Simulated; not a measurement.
# SnCo2Nb, PBE: a self-consistent calculation at fixed positions

Program: an electronic-structure code (development build), plane waves with its own PAW datasets. The cell is disordered. It was generated, and needn't be a real material.

## Input

Lengths are in Å, energies in eV and positions fractional. Keys for the starting density, mixing and convergence are left out.

```yaml
crystal:
  lattice:
    - [3.225005, 0.476893, 1.231943]
    - [0.469527, 4.047581, -0.640367]
    - [0.032037, 0.016725, 4.709287]
  atoms:
    - { symbol: Sn, position: [0.760672, 0.704298, 0.5717] }
    - { symbol: Co, position: [0.621383, 0.750665, 0.116957] }
    - { symbol: Co, position: [0.398171, 0.28315, 0.462816] }
    - { symbol: Nb, position: [0.10209, 0.165541, 0.001831] }
kpoints:
  mp_grid: { grid: [6, 5, 4], shift: [0.0, 0.0, 0.0] }
magnetization:
  spin_polarized: false
scf:
  occupations: { method: fermi_dirac }
  lower_state_search: "off"
hamiltonian:
  pseudopotentials: { kind: paw }
  xc: pbe
basis:
  ecutwfc: 420
```

## Result

- Free energy: -20827.1039 eV per cell, -5206.7760 eV per atom (its zero depends on the PAW datasets)
- Energy extrapolated to zero smearing: -20827.0408 eV per cell
- Valence electrons: 61
- k-points at the start of the run: 62
- Spin: not polarised

Electrons near each atom are the smooth valence density's integral over a sphere (radii in Å: Sn 1.40, Co 1.39, Nb 1.40). The spheres may overlap, only waves up to 11 Å⁻¹ are summed, and the values aren't ionic charges.

| Atom | Electrons |
|---|---|
| Sn 1 | 12.80 |
| Co 2 | 17.17 |
| Co 3 | 17.16 |
| Nb 4 | 11.52 |

Long-wave Fourier components of the smooth valence density, as its integral over the cell times exp(-iG·r), in electrons:

| h k l | d, Å | Re | Im |
|---|---|---|---|
| 0 0 1 | 4.268 | -3.52 | -8.72 |
| 0 1 0 | 3.938 | -1.28 | 2.33 |
| 0 1 -1 | 3.312 | 6.70 | 8.94 |
| 1 0 1 | 3.216 | 8.96 | 11.1 |
| 1 0 0 | 3.140 | -13.5 | 5.46 |
| 1 1 0 | 2.840 | -22.0 | -5.68 |
| 1 1 1 | 2.604 | 1.82 | -17.2 |
| 0 1 1 | 2.603 | 9.20 | 8.36 |
| 1 -1 1 | 2.391 | 1.36 | 12.6 |
| 1 0 2 | 2.226 | 10.2 | -0.51 |
| 1 -1 0 | 2.193 | 24.3 | 0.32 |
| 1 1 -1 | 2.181 | 5.79 | -20.9 |
| 1 0 -1 | 2.152 | 4.70 | -3.42 |
| 0 0 2 | 2.134 | 17.7 | -10.0 |

This state isn't known to be the ground state.
